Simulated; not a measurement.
# Pb3As2O6Cl4, r2SCAN: a self-consistent calculation at fixed positions

Program: an electronic-structure code (development build), plane waves with its own PAW datasets. The cell is a crystal's, with a point defect. It was generated, and needn't be a real material.

## Input

Lengths are in Å, energies in eV and positions fractional. Keys for the starting density, mixing and convergence are left out.

```yaml
crystal:
  lattice:
    - [6.346224, -0.008571, -0.00498]
    - [-0.007388, 5.470698, 0.002276]
    - [-0.118016, 0.003978, 9.190754]
  atoms:
    - { symbol: Pb, position: [0.300655, 0.276291, 0.442271] }
    - { symbol: Pb, position: [0.727184, 0.754304, 0.560474] }
    - { symbol: Pb, position: [0.486201, 0.765647, 0.172232] }
    - { symbol: As, position: [0.775895, 0.235625, 0.323055] }
    - { symbol: As, position: [0.213758, 0.738255, 0.686942] }
    - { symbol: O, position: [0.738818, 0.269336, 0.126743] }
    - { symbol: O, position: [0.243406, 0.749692, 0.874818] }
    - { symbol: O, position: [0.596116, 0.044743, 0.350599] }
    - { symbol: O, position: [0.407979, 0.540671, 0.638096] }
    - { symbol: O, position: [0.423084, 0.995794, 0.647707] }
    - { symbol: O, position: [0.593495, 0.493006, 0.356973] }
    - { symbol: Cl, position: [0.242595, 0.245936, 0.109551] }
    - { symbol: Cl, position: [0.787315, 0.789092, 0.89125] }
    - { symbol: Cl, position: [0.891766, 0.266245, 0.656503] }
    - { symbol: Cl, position: [0.13295, 0.738426, 0.35524] }
kpoints:
  mp_grid: { grid: [3, 4, 2], shift: [0.5, 0.0, 0.5] }
magnetization:
  spin_polarized: false
scf:
  occupations: { method: methfessel_paxton, width: 0.0685 }
  lower_state_search: "off"
hamiltonian:
  pseudopotentials: { kind: paw }
  xc: r2scan
basis:
  ecutwfc: 500
```

## Result

- Free energy: -53232.3160 eV per cell, -3548.8211 eV per atom (its zero depends on the PAW datasets)
- Energy extrapolated to zero smearing: -53232.3164 eV per cell
- Valence electrons: 136
- k-points at the start of the run: 12
- Spin: not polarised

Electrons near each atom are the smooth valence density's integral over a sphere (radii in Å: Pb 1.40, As 1.40, O 0.95, Cl 1.28). The spheres may overlap, only waves up to 11 Å⁻¹ are summed, and the values aren't ionic charges.

| Atom | Electrons |
|---|---|
| Pb 1 | 11.80 |
| Pb 2 | 11.78 |
| Pb 3 | 11.77 |
| As 4 | 15.76 |
| As 5 | 15.16 |
| O 6 | 5.47 |
| O 7 | 5.53 |
| O 8 | 5.99 |
| O 9 | 5.74 |
| O 10 | 5.50 |
| O 11 | 5.72 |
| Cl 12 | 6.06 |
| Cl 13 | 6.00 |
| Cl 14 | 6.12 |
| Cl 15 | 6.22 |

Long-wave Fourier components of the smooth valence density, as its integral over the cell times exp(-iG·r), in electrons:

| h k l | d, Å | Re | Im |
|---|---|---|---|
| 0 0 1 | 9.191 | -33.0 | -10.5 |
| 1 0 0 | 6.346 | -20.7 | -0.59 |
| 0 1 0 | 5.471 | -0.43 | 10.6 |
| 1 0 -1 | 5.255 | -12.5 | -13.8 |
| 1 0 1 | 5.189 | 23.2 | 11.1 |
| 0 1 1 | 4.703 | -25.4 | 4.47 |
| 0 1 -1 | 4.699 | 31.9 | 5.58 |
| 0 0 2 | 4.595 | -12.9 | -7.49 |
| 1 -1 0 | 4.149 | -15.2 | 10.2 |
| 1 1 0 | 4.138 | 13.3 | -1.91 |
| 1 -1 -1 | 3.795 | -7.02 | 1.52 |
| 1 1 -1 | 3.785 | 6.83 | -5.53 |
| 1 -1 1 | 3.768 | -0.06 | 3.39 |
| 1 1 1 | 3.761 | -1.68 | -8.20 |

This state isn't known to be the ground state.
